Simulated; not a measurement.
# Ho2Ga4, r2SCAN: a self-consistent calculation at fixed positions

Program: an electronic-structure code (development build), plane waves with its own PAW datasets. The cell matches entry 1522686 of the Crystallography Open Database, at 1.025 times its volume per atom.

## Input

Lengths are in Å, energies in eV and positions fractional. Keys for the starting density, mixing and convergence are left out.

```yaml
crystal:
  lattice:
    - [4.22988662, 0.0, 0.0]
    - [-4.22988662, 7.32638546, 0.0]
    - [0.0, 0.0, 4.07158097]
  atoms:
    - { symbol: Ho, position: [0.0, 0.0, 0.0], spin: 4.0 }
    - { symbol: Ho, position: [0.0, 0.5, 0.0], spin: 4.0 }
    - { symbol: Ga, position: [0.3333, 0.33335, 0.5], spin: 0.0 }
    - { symbol: Ga, position: [0.3333, 0.83335, 0.5], spin: 0.0 }
    - { symbol: Ga, position: [0.6666, 0.16665, 0.5], spin: 0.0 }
    - { symbol: Ga, position: [0.6666, 0.66665, 0.5], spin: 0.0 }
kpoints:
  mp_grid: { grid: [5, 3, 5], shift: [0.0, 0.0, 0.5] }
magnetization:
  spin_polarized: true
scf:
  occupations: { method: fermi_dirac }
hamiltonian:
  pseudopotentials: { kind: paw }
  xc: r2scan
basis:
  ecutwfc: 500
```

## Result

- Free energy: -37829.4473 eV per cell, -6304.9079 eV per atom (its zero depends on the PAW datasets)
- Energy extrapolated to zero smearing: -37829.3659 eV per cell
- Valence electrons: 94
- k-points at the start of the run: 38 (the crystal's symmetry wasn't imposed)
- Spin: collinear
- Total spin moment of the cell: about 7.7 μB

Electrons near each atom are the smooth valence density's integral over a sphere (radii in Å: Ho 1.40, Ga 1.40). The spheres may overlap, only waves up to 11 Å⁻¹ are summed, and the values aren't ionic charges. The spin moments are the program's own, from other spheres that don't overlap.

| Atom | Electrons | Spin moment, μB |
|---|---|---|
| Ho 1 | 18.79 | 3.83 |
| Ho 2 | 18.79 | 3.83 |
| Ga 3 | 12.28 | -0.01 |
| Ga 4 | 12.28 | -0.01 |
| Ga 5 | 12.28 | -0.01 |
| Ga 6 | 12.28 | -0.01 |

Long-wave Fourier components of the smooth valence density, as its integral over the cell times exp(-iG·r), in electrons:

| h k l | d, Å | Re | Im |
|---|---|---|---|
| 0 0 1 | 4.072 | -9.94 | 0.00 |
| 0 2 0 | 3.663 | 10.0 | 0.00 |
| 1 0 0 | 3.663 | 10.0 | -0.01 |
| 1 -2 0 | 3.663 | 10.0 | -0.01 |
| 0 2 1 | 2.723 | 42.2 | 0.00 |
| 0 2 -1 | 2.723 | 42.2 | 0.00 |
| 1 0 1 | 2.723 | 42.2 | 0.01 |
| 1 0 -1 | 2.723 | 42.2 | 0.01 |
| 1 -2 1 | 2.723 | 42.2 | 0.01 |
| 1 -2 -1 | 2.723 | 42.2 | 0.01 |
| 1 2 0 | 2.115 | 48.6 | 0.01 |
| 1 -4 0 | 2.115 | 48.6 | 0.01 |
| 2 -2 0 | 2.115 | 48.6 | 0.02 |
| 0 0 2 | 2.036 | 47.0 | 0.00 |

This state isn't known to be the ground state. An open f shell has many self-consistent states, and a run often ends in a higher one.
